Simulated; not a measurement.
# Cr6Ga2, r2SCAN: a self-consistent calculation at fixed positions

Program: an electronic-structure code (development build), plane waves with its own PAW datasets. The cell is strained, with displaced atoms. It was generated, and needn't be a real material.

## Input

Lengths are in Å, energies in eV and positions fractional. Keys for the starting density, mixing and convergence are left out.

```yaml
crystal:
  lattice:
    - [4.460511, -0.10771, -0.010633]
    - [-0.10771, 4.550047, 0.086114]
    - [-0.010633, 0.086114, 4.640071]
  atoms:
    - { symbol: Cr, position: [0.2454, 0.966107, 0.49711] }
    - { symbol: Cr, position: [0.479579, 0.734593, 0.041324] }
    - { symbol: Cr, position: [0.741039, 0.043021, 0.515168] }
    - { symbol: Cr, position: [0.477064, 0.25901, 0.028084] }
    - { symbol: Cr, position: [0.007472, 0.490346, 0.778758] }
    - { symbol: Cr, position: [0.996199, 0.495325, 0.284131] }
    - { symbol: Ga, position: [0.992633, 0.010398, 0.059314] }
    - { symbol: Ga, position: [0.441354, 0.440796, 0.493094] }
kpoints:
  mp_grid: { grid: [4, 4, 4], shift: [0.5, 0.0, 0.0] }
magnetization:
  spin_polarized: false
scf:
  occupations: { method: gaussian, width: 0.1157 }
  lower_state_search: "off"
hamiltonian:
  pseudopotentials: { kind: paw }
  xc: r2scan
basis:
  ecutwfc: 500
```

## Result

- Free energy: -27873.3421 eV per cell, -3484.1678 eV per atom (its zero depends on the PAW datasets)
- Energy extrapolated to zero smearing: -27873.3213 eV per cell
- Valence electrons: 110
- k-points at the start of the run: 32
- Spin: not polarised

Electrons near each atom are the smooth valence density's integral over a sphere (radii in Å: Cr 1.40, Ga 1.40). The spheres may overlap, only waves up to 11 Å⁻¹ are summed, and the values aren't ionic charges.

| Atom | Electrons |
|---|---|
| Cr 1 | 14.12 |
| Cr 2 | 13.95 |
| Cr 3 | 14.00 |
| Cr 4 | 14.12 |
| Cr 5 | 13.90 |
| Cr 6 | 14.18 |
| Ga 7 | 12.94 |
| Ga 8 | 13.18 |

Long-wave Fourier components of the smooth valence density, as its integral over the cell times exp(-iG·r), in electrons:

| h k l | d, Å | Re | Im |
|---|---|---|---|
| 0 0 1 | 4.638 | -1.65 | -8.59 |
| 0 1 0 | 4.544 | -1.73 | -6.44 |
| 1 0 0 | 4.457 | 0.59 | -6.85 |
| 0 1 1 | 3.308 | -1.70 | 1.13 |
| 1 -1 0 | 3.260 | -4.19 | 2.00 |
| 1 0 -1 | 3.219 | -0.47 | -0.03 |
| 1 0 1 | 3.208 | -2.47 | 2.29 |
| 0 1 -1 | 3.187 | -3.59 | 5.19 |
| 1 1 0 | 3.108 | 2.61 | 5.78 |
| 1 -1 -1 | 2.705 | 6.32 | 5.42 |
| 1 -1 1 | 2.631 | 4.73 | -2.46 |
| 1 1 1 | 2.610 | -2.50 | -9.08 |
| 1 1 -1 | 2.555 | 0.93 | -1.78 |
| 0 0 2 | 2.319 | 28.3 | -6.30 |

This state isn't known to be the ground state.
